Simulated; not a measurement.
# Ag2Sc2N4, r2SCAN: a self-consistent calculation at fixed positions

Program: an electronic-structure code (development build), plane waves with its own PAW datasets. The cell is a known structure type with other elements put in, at an estimated volume. It was generated, and needn't be a real material.

## Input

Lengths are in Å, energies in eV and positions fractional. Keys for the starting density, mixing and convergence are left out.

```yaml
crystal:
  lattice:
    - [1.647216, 2.853059, 0.0]
    - [-1.647216, 2.853059, 0.0]
    - [0.0, 0.0, 12.62165]
  atoms:
    - { symbol: Ag, position: [0.3333, 0.3334, 0.25] }
    - { symbol: Ag, position: [0.6666, 0.6667, 0.75] }
    - { symbol: Sc, position: [0.0, 0.0, 0.0] }
    - { symbol: Sc, position: [0.0, 0.0, 0.5] }
    - { symbol: "N", position: [0.3333, 0.3334, 0.0818] }
    - { symbol: "N", position: [0.6666, 0.6667, 0.5818] }
    - { symbol: "N", position: [0.3333, 0.3334, 0.4182] }
    - { symbol: "N", position: [0.6667, 0.6667, 0.9182] }
kpoints:
  mp_grid: { grid: [6, 6, 2], shift: [0.0, 0.0, 0.5] }
magnetization:
  spin_polarized: false
scf:
  occupations: { method: cold, width: 0.2053 }
  lower_state_search: "off"
hamiltonian:
  pseudopotentials: { kind: paw }
  xc: r2scan
basis:
  ecutwfc: 500
```

## Result

- Free energy: -21028.1658 eV per cell, -2628.5207 eV per atom (its zero depends on the PAW datasets)
- Energy extrapolated to zero smearing: -21028.1533 eV per cell
- Valence electrons: 80
- k-points at the start of the run: 36
- Spin: not polarised

Electrons near each atom are the smooth valence density's integral over a sphere (radii in Å: Ag 1.40, Sc 1.40, N 1.02). The spheres may overlap, only waves up to 11 Å⁻¹ are summed, and the values aren't ionic charges.

| Atom | Electrons |
|---|---|
| Ag 1 | 18.01 |
| Ag 2 | 18.01 |
| Sc 3 | 10.06 |
| Sc 4 | 10.06 |
| N 5 | 4.74 |
| N 6 | 4.74 |
| N 7 | 4.74 |
| N 8 | 4.74 |

Long-wave Fourier components of the smooth valence density, as its integral over the cell times exp(-iG·r), in electrons:

| h k l | d, Å | Re | Im |
|---|---|---|---|
| 0 0 2 | 6.311 | -5.72 | 0.00 |
| 0 0 4 | 3.155 | 32.6 | 0.00 |
| 0 1 0 | 2.853 | -6.63 | 0.01 |
| 1 0 0 | 2.853 | -6.63 | 0.00 |
| 1 1 0 | 2.853 | -6.62 | 0.00 |
| 0 1 1 | 2.783 | -26.0 | 0.01 |
| 0 1 -1 | 2.783 | 26.0 | -0.01 |
| 1 0 1 | 2.783 | -26.0 | -0.01 |
| 1 0 -1 | 2.783 | 26.0 | 0.01 |
| 1 1 1 | 2.783 | 26.0 | 0.00 |
| 1 1 -1 | 2.783 | -26.0 | 0.00 |
| 0 1 2 | 2.600 | 19.2 | 0.00 |
| 0 1 -2 | 2.600 | 19.2 | 0.00 |
| 1 0 2 | 2.600 | 19.2 | 0.00 |

This state isn't known to be the ground state.
